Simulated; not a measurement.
# Y2BaNiO5, revPBE: a self-consistent calculation at fixed positions

Program: an electronic-structure code (development build), plane waves with its own PAW datasets. The cell is strained, with displaced atoms. It was generated, and needn't be a real material.

## Input

Lengths are in Å, energies in eV and positions fractional. Keys for the starting density, mixing and convergence are left out.

```yaml
crystal:
  lattice:
    - [0.025035, 5.808688, -0.014162]
    - [3.796507, 0.016337, 0.010448]
    - [1.895017, 2.926446, -5.784387]
  atoms:
    - { symbol: "Y", position: [0.703738, 0.205424, 0.593021] }
    - { symbol: "Y", position: [0.251081, 0.805892, 0.412961] }
    - { symbol: Ba, position: [0.011687, 0.040382, 0.010737] }
    - { symbol: Ni, position: [0.540658, 0.493395, 0.970028] }
    - { symbol: O, position: [0.150842, 0.351652, 0.256485] }
    - { symbol: O, position: [0.564193, 0.37721, 0.302573] }
    - { symbol: O, position: [0.891912, 0.683914, 0.674378] }
    - { symbol: O, position: [0.418134, 0.656775, 0.72187] }
    - { symbol: O, position: [0.508329, 0.971724, 0.996642] }
kpoints:
  mp_grid: { grid: [4, 5, 3], shift: [0.5, 0.0, 0.5] }
magnetization:
  spin_polarized: false
scf:
  occupations: { method: fermi_dirac }
  lower_state_search: "off"
hamiltonian:
  pseudopotentials: { kind: paw }
  xc: revpbe
basis:
  ecutwfc: 420
```

## Result

- Free energy: -22359.8740 eV per cell, -2484.4304 eV per atom (its zero depends on the PAW datasets)
- Energy extrapolated to zero smearing: -22359.7954 eV per cell
- Valence electrons: 80
- k-points at the start of the run: 30
- Spin: not polarised

Electrons near each atom are the smooth valence density's integral over a sphere (radii in Å: Y 1.40, Ba 1.40, Ni 1.38, O 0.95). The spheres may overlap, only waves up to 11 Å⁻¹ are summed, and the values aren't ionic charges.

| Atom | Electrons |
|---|---|
| Y 1 | 8.97 |
| Y 2 | 9.15 |
| Ba 3 | 7.40 |
| Ni 4 | 18.11 |
| O 5 | 5.67 |
| O 6 | 5.60 |
| O 7 | 5.76 |
| O 8 | 5.64 |
| O 9 | 5.74 |

Long-wave Fourier components of the smooth valence density, as its integral over the cell times exp(-iG·r), in electrons:

| h k l | d, Å | Re | Im |
|---|---|---|---|
| 0 0 1 | 5.782 | 8.82 | 2.52 |
| 1 0 1 | 5.201 | -24.1 | -1.46 |
| 1 0 0 | 5.180 | -19.4 | 1.94 |
| 0 1 0 | 3.613 | -12.7 | 0.23 |
| 0 1 1 | 3.601 | -14.7 | -3.66 |
| 1 0 2 | 3.219 | -2.04 | -2.69 |
| 1 0 -1 | 3.205 | -3.27 | 5.57 |
| 1 1 1 | 3.190 | 3.20 | -3.69 |
| 1 -1 0 | 3.165 | 6.20 | -3.99 |
| 2 0 1 | 2.904 | 12.8 | -2.56 |
| 0 0 2 | 2.891 | 9.62 | 2.49 |
| 1 1 0 | 2.796 | 19.7 | -1.71 |
| 1 1 2 | 2.791 | 18.7 | 3.98 |
| 1 -1 1 | 2.785 | 17.5 | 1.66 |

This state isn't known to be the ground state.
